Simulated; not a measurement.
# PBeBa2, a composed functional: a self-consistent calculation at fixed positions

Program: an electronic-structure code (development build), plane waves with its own PAW datasets. The cell is a known structure type with other elements put in, then strained and with its atoms displaced. It was generated, and needn't be a real material.

## Input

Lengths are in Å, energies in eV and positions fractional. Keys for the starting density, mixing and convergence are left out.

```yaml
crystal:
  lattice:
    - [2.203558, 3.752578, 0.025484]
    - [-2.194115, 3.747127, 0.051277]
    - [-2.239426, 1.319666, 7.253547]
  atoms:
    - { symbol: P, position: [0.485663, 0.016497, 0.496477] }
    - { symbol: Be, position: [0.045448, 0.965325, 0.992844] }
    - { symbol: Ba, position: [0.217833, 0.504649, 0.713031] }
    - { symbol: Ba, position: [0.729595, 0.499172, 0.282873] }
kpoints:
  mp_grid: { grid: [5, 5, 3], shift: [0.5, 0.5, 0.0] }
magnetization:
  spin_polarized: false
scf:
  occupations: { method: methfessel_paxton, width: 0.01 }
  lower_state_search: "off"
hamiltonian:
  pseudopotentials: { kind: paw }
  xc: { exchange: { rpw86: 0.34, pbe: 0.66 }, correlation: lyp }
basis:
  ecutwfc: 420
```

## Result

- Free energy: -12780.6930 eV per cell, -3195.1733 eV per atom (its zero depends on the PAW datasets)
- Energy extrapolated to zero smearing: -12780.6930 eV per cell
- Valence electrons: 27
- k-points at the start of the run: 38
- Spin: not polarised

Electrons near each atom are the smooth valence density's integral over a sphere (radii in Å: P 1.39, Be 1.31, Ba 1.40). The spheres may overlap, only waves up to 11 Å⁻¹ are summed, and the values aren't ionic charges.

| Atom | Electrons |
|---|---|
| P 1 | 4.70 |
| Be 2 | 1.41 |
| Ba 3 | 7.48 |
| Ba 4 | 7.48 |

Long-wave Fourier components of the smooth valence density, as its integral over the cell times exp(-iG·r), in electrons:

| h k l | d, Å | Re | Im |
|---|---|---|---|
| 0 0 1 | 7.226 | -6.27 | -0.07 |
| 0 1 1 | 3.745 | -0.17 | 0.47 |
| 1 0 0 | 3.741 | -1.74 | -0.45 |
| 1 1 0 | 3.682 | -2.18 | -0.05 |
| 0 0 2 | 3.613 | -4.74 | -0.01 |
| 1 0 -1 | 3.584 | -5.51 | -1.44 |
| 1 1 1 | 3.566 | -5.25 | -1.47 |
| 0 1 0 | 3.554 | -5.69 | 0.00 |
| 0 1 2 | 3.135 | 9.49 | 0.12 |
| 1 0 1 | 3.110 | 9.69 | 1.35 |
| 1 1 -1 | 3.054 | 9.56 | 0.80 |
| 1 1 2 | 2.865 | 1.56 | 0.44 |
| 1 0 -2 | 2.857 | 1.16 | 0.11 |
| 0 1 -1 | 2.825 | 0.24 | 0.23 |

This state isn't known to be the ground state.
